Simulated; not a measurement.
# F6CuSn, PBE with spin-orbit coupling: a self-consistent calculation at fixed positions

Program: an electronic-structure code (development build), plane waves with its own PAW datasets. The cell matches entry 1537437 of the Crystallography Open Database, at 0.972 times its volume per atom.

## Input

Lengths are in Å, energies in eV and positions fractional. Keys for the starting density, mixing and convergence are left out.

```yaml
crystal:
  lattice:
    - [2.54088322, 1.4669762, 4.56335692]
    - [-2.54088322, 1.4669762, 4.56335692]
    - [0.0, -2.93396231, 4.56335692]
  atoms:
    - { symbol: F, position: [0.421, 0.809, 0.019] }
    - { symbol: F, position: [0.019, 0.421, 0.809] }
    - { symbol: F, position: [0.809, 0.019, 0.421] }
    - { symbol: F, position: [0.579, 0.191, 0.981] }
    - { symbol: F, position: [0.981, 0.579, 0.191] }
    - { symbol: F, position: [0.191, 0.981, 0.579] }
    - { symbol: Cu, position: [0.5, 0.5, 0.5], spin: 1, spin_axis: [0.0, -0.54081, 0.84115] }
    - { symbol: Sn, position: [0.0, 0.0, 0.0] }
kpoints:
  mp_grid: { grid: [4, 4, 4], shift: [0.5, 0.5, 0.5] }
magnetization:
  noncollinear: true
  spin_orbit: true
scf:
  occupations: { method: fermi_dirac }
hamiltonian:
  pseudopotentials: { kind: paw_fr }
  xc: pbe
basis:
  ecutwfc: 420
```

## Result

- Free energy: -17500.1834 eV per cell, -2187.5229 eV per atom (its zero depends on the PAW datasets)
- Energy extrapolated to zero smearing: -17500.1142 eV per cell
- Valence electrons: 75
- k-points at the start of the run: 32
- Spin: spinor wavefunctions
- Total spin moment of the cell: about (0.0, -0.5, 0.8) μB

Electrons near each atom are the smooth valence density's integral over a sphere (radii in Å: F 0.96, Cu 1.40, Sn 1.40). The spheres may overlap, only waves up to 11 Å⁻¹ are summed, and the values aren't ionic charges. The spin moments are the program's own, under a smooth weight round each atom that overlaps its neighbours', so an atom can show some of a neighbour's spin and they needn't add up to the total.

| Atom | Electrons | Spin moment (x, y, z), μB |
|---|---|---|
| F 1 | 6.71 | 0.00, -0.03, 0.04 |
| F 2 | 6.71 | 0.00, -0.03, 0.04 |
| F 3 | 6.71 | 0.00, -0.03, 0.05 |
| F 4 | 6.71 | 0.00, -0.03, 0.04 |
| F 5 | 6.71 | 0.00, -0.03, 0.04 |
| F 6 | 6.71 | 0.00, -0.03, 0.05 |
| Cu 7 | 17.65 | 0.00, -0.36, 0.56 |
| Sn 8 | 13.18 | 0.00, -0.01, 0.01 |

Long-wave Fourier components of the smooth valence density, as its integral over the cell times exp(-iG·r), in electrons:

| h k l | d, Å | Re | Im |
|---|---|---|---|
| 1 1 1 | 4.563 | -5.76 | 0.00 |
| 0 0 1 | 4.190 | -0.15 | 0.00 |
| 0 1 0 | 4.190 | -0.15 | 0.00 |
| 1 0 0 | 4.190 | -0.15 | 0.00 |
| 0 1 1 | 3.702 | 20.7 | 0.00 |
| 1 0 1 | 3.702 | 20.7 | 0.00 |
| 1 1 0 | 3.702 | 20.7 | 0.00 |
| 1 1 2 | 2.702 | 24.5 | 0.00 |
| 1 2 1 | 2.702 | 24.5 | 0.00 |
| 2 1 1 | 2.702 | 24.5 | 0.00 |
| 1 -1 0 | 2.541 | 7.15 | 0.00 |
| 0 1 -1 | 2.541 | 7.15 | 0.00 |
| 1 0 -1 | 2.541 | 7.15 | 0.00 |
| 1 2 2 | 2.325 | -10.7 | 0.00 |

This state isn't known to be the ground state.
